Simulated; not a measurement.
# Sr4Pd4In2, PBE: a self-consistent calculation at fixed positions

Program: an electronic-structure code (development build), plane waves with its own PAW datasets. The cell is disordered. It was generated, and needn't be a real material.

## Input

Lengths are in Å, energies in eV and positions fractional. Keys for the starting density, mixing and convergence are left out.

```yaml
crystal:
  lattice:
    - [6.955807, 0.404883, 0.781847]
    - [-0.453794, 5.615899, -0.379274]
    - [0.525167, -1.016241, 6.64364]
  atoms:
    - { symbol: Sr, position: [0.292925, 0.953828, 0.232386] }
    - { symbol: Sr, position: [0.549233, 0.570016, 0.410403] }
    - { symbol: Sr, position: [0.845628, 0.034432, 0.443775] }
    - { symbol: Sr, position: [0.39974, 0.393253, 0.98726] }
    - { symbol: Pd, position: [0.055331, 0.529015, 0.319966] }
    - { symbol: Pd, position: [0.449532, 0.134583, 0.586195] }
    - { symbol: Pd, position: [0.536587, 0.837117, 0.8308] }
    - { symbol: Pd, position: [0.096057, 0.053811, 0.749415] }
    - { symbol: In, position: [0.964941, 0.77776, 0.008816] }
    - { symbol: In, position: [0.166402, 0.49508, 0.672114] }
kpoints:
  mp_grid: { grid: [3, 3, 3], shift: [0.0, 0.5, 0.0] }
magnetization:
  spin_polarized: false
scf:
  occupations: { method: fermi_dirac }
  lower_state_search: "off"
hamiltonian:
  pseudopotentials: { kind: paw }
  xc: pbe
basis:
  ecutwfc: 420
```

## Result

- Free energy: -53264.0065 eV per cell, -5326.4007 eV per atom (its zero depends on the PAW datasets)
- Energy extrapolated to zero smearing: -53263.9241 eV per cell
- Valence electrons: 138
- k-points at the start of the run: 14
- Spin: not polarised

Electrons near each atom are the smooth valence density's integral over a sphere (radii in Å: Sr 1.40, Pd 1.40, In 1.40). The spheres may overlap, only waves up to 11 Å⁻¹ are summed, and the values aren't ionic charges.

| Atom | Electrons |
|---|---|
| Sr 1 | 8.26 |
| Sr 2 | 8.18 |
| Sr 3 | 8.20 |
| Sr 4 | 8.23 |
| Pd 5 | 17.27 |
| Pd 6 | 17.48 |
| Pd 7 | 17.21 |
| Pd 8 | 17.30 |
| In 9 | 11.59 |
| In 10 | 11.65 |

Long-wave Fourier components of the smooth valence density, as its integral over the cell times exp(-iG·r), in electrons:

| h k l | d, Å | Re | Im |
|---|---|---|---|
| 1 0 0 | 6.898 | 2.30 | -27.4 |
| 0 0 1 | 6.470 | -12.5 | 19.1 |
| 0 1 0 | 5.505 | 11.0 | 8.69 |
| 1 0 1 | 5.199 | 11.0 | -11.3 |
| 0 1 -1 | 4.741 | -3.94 | -4.61 |
| 1 0 -1 | 4.352 | -4.95 | 15.4 |
| 1 1 0 | 4.325 | -20.9 | 10.4 |
| 1 -1 0 | 4.282 | 0.37 | -0.15 |
| 1 -1 1 | 4.147 | 2.86 | 12.4 |
| 0 1 1 | 3.799 | 7.84 | 40.7 |
| 1 1 -1 | 3.705 | -2.88 | -0.20 |
| 1 1 1 | 3.495 | 14.9 | -7.00 |
| 2 0 0 | 3.449 | 39.4 | -12.4 |
| 2 0 1 | 3.294 | 15.3 | 14.1 |

This state isn't known to be the ground state.
